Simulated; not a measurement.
# Dy2In2F8Ge, PBE: a self-consistent calculation at fixed positions

Program: an electronic-structure code (development build), plane waves with its own PAW datasets. The cell is a crystal's, with a point defect. It was generated, and needn't be a real material.

## Input

Lengths are in Å, energies in eV and positions fractional. Keys for the starting density, mixing and convergence are left out.

```yaml
crystal:
  lattice:
    - [4.272819, 0.012869, -0.006313]
    - [2.112731, -7.747559, -0.015753]
    - [0.00904, -0.009804, -6.073516]
  atoms:
    - { symbol: Dy, position: [0.333866, 0.322933, 0.975437] }
    - { symbol: Dy, position: [0.661263, 0.690294, 0.478818] }
    - { symbol: In, position: [0.933876, 0.163053, 0.401986] }
    - { symbol: In, position: [0.076687, 0.818219, 0.919042] }
    - { symbol: F, position: [0.832202, 0.308862, 0.680233] }
    - { symbol: F, position: [0.153907, 0.661286, 0.184761] }
    - { symbol: F, position: [0.036082, 0.939822, 0.559784] }
    - { symbol: F, position: [0.976357, 0.060547, 0.055932] }
    - { symbol: F, position: [0.78973, 0.40589, 0.23646] }
    - { symbol: F, position: [0.198663, 0.606757, 0.730186] }
    - { symbol: F, position: [0.406598, 0.162558, 0.377873] }
    - { symbol: F, position: [0.57712, 0.843969, 0.891124] }
    - { symbol: Ge, position: [0.674816, 0.648223, 0.890762] }
kpoints:
  mp_grid: { grid: [4, 3, 3], shift: [0.5, 0.5, 0.5] }
magnetization:
  spin_polarized: false
scf:
  occupations: { method: fermi_dirac }
  lower_state_search: "off"
hamiltonian:
  pseudopotentials: { kind: paw }
  xc: pbe
basis:
  ecutwfc: 420
```

## Result

- Free energy: -43159.8873 eV per cell, -3319.9913 eV per atom (its zero depends on the PAW datasets)
- Energy extrapolated to zero smearing: -43159.0797 eV per cell
- Valence electrons: 136
- k-points at the start of the run: 18
- Spin: not polarised

Electrons near each atom are the smooth valence density's integral over a sphere (radii in Å: Dy 1.40, In 1.40, F 0.96, Ge 1.40). The spheres may overlap, only waves up to 11 Å⁻¹ are summed, and the values aren't ionic charges.

| Atom | Electrons |
|---|---|
| Dy 1 | 17.78 |
| Dy 2 | 17.97 |
| In 3 | 11.83 |
| In 4 | 12.10 |
| F 5 | 6.71 |
| F 6 | 6.73 |
| F 7 | 6.74 |
| F 8 | 6.72 |
| F 9 | 6.70 |
| F 10 | 6.76 |
| F 11 | 6.73 |
| F 12 | 7.07 |
| Ge 13 | 15.05 |

Long-wave Fourier components of the smooth valence density, as its integral over the cell times exp(-iG·r), in electrons:

| h k l | d, Å | Re | Im |
|---|---|---|---|
| 0 1 0 | 7.754 | -8.85 | 11.5 |
| 0 0 1 | 6.074 | 10.2 | 6.90 |
| 0 1 1 | 4.789 | -24.3 | -3.79 |
| 0 1 -1 | 4.774 | 9.95 | 5.11 |
| 1 0 0 | 4.126 | 7.75 | 8.79 |
| 1 1 0 | 4.113 | 4.41 | -9.32 |
| 0 2 0 | 3.877 | -32.7 | -11.8 |
| 1 0 1 | 3.416 | -3.10 | -22.6 |
| 1 1 1 | 3.411 | -5.32 | 18.6 |
| 1 0 -1 | 3.410 | -3.49 | -15.3 |
| 1 1 -1 | 3.400 | -1.83 | 22.3 |
| 1 -1 0 | 3.303 | 26.5 | -0.99 |
| 1 2 0 | 3.284 | 22.1 | -2.58 |
| 0 2 1 | 3.273 | -11.8 | 17.1 |

This state isn't known to be the ground state.
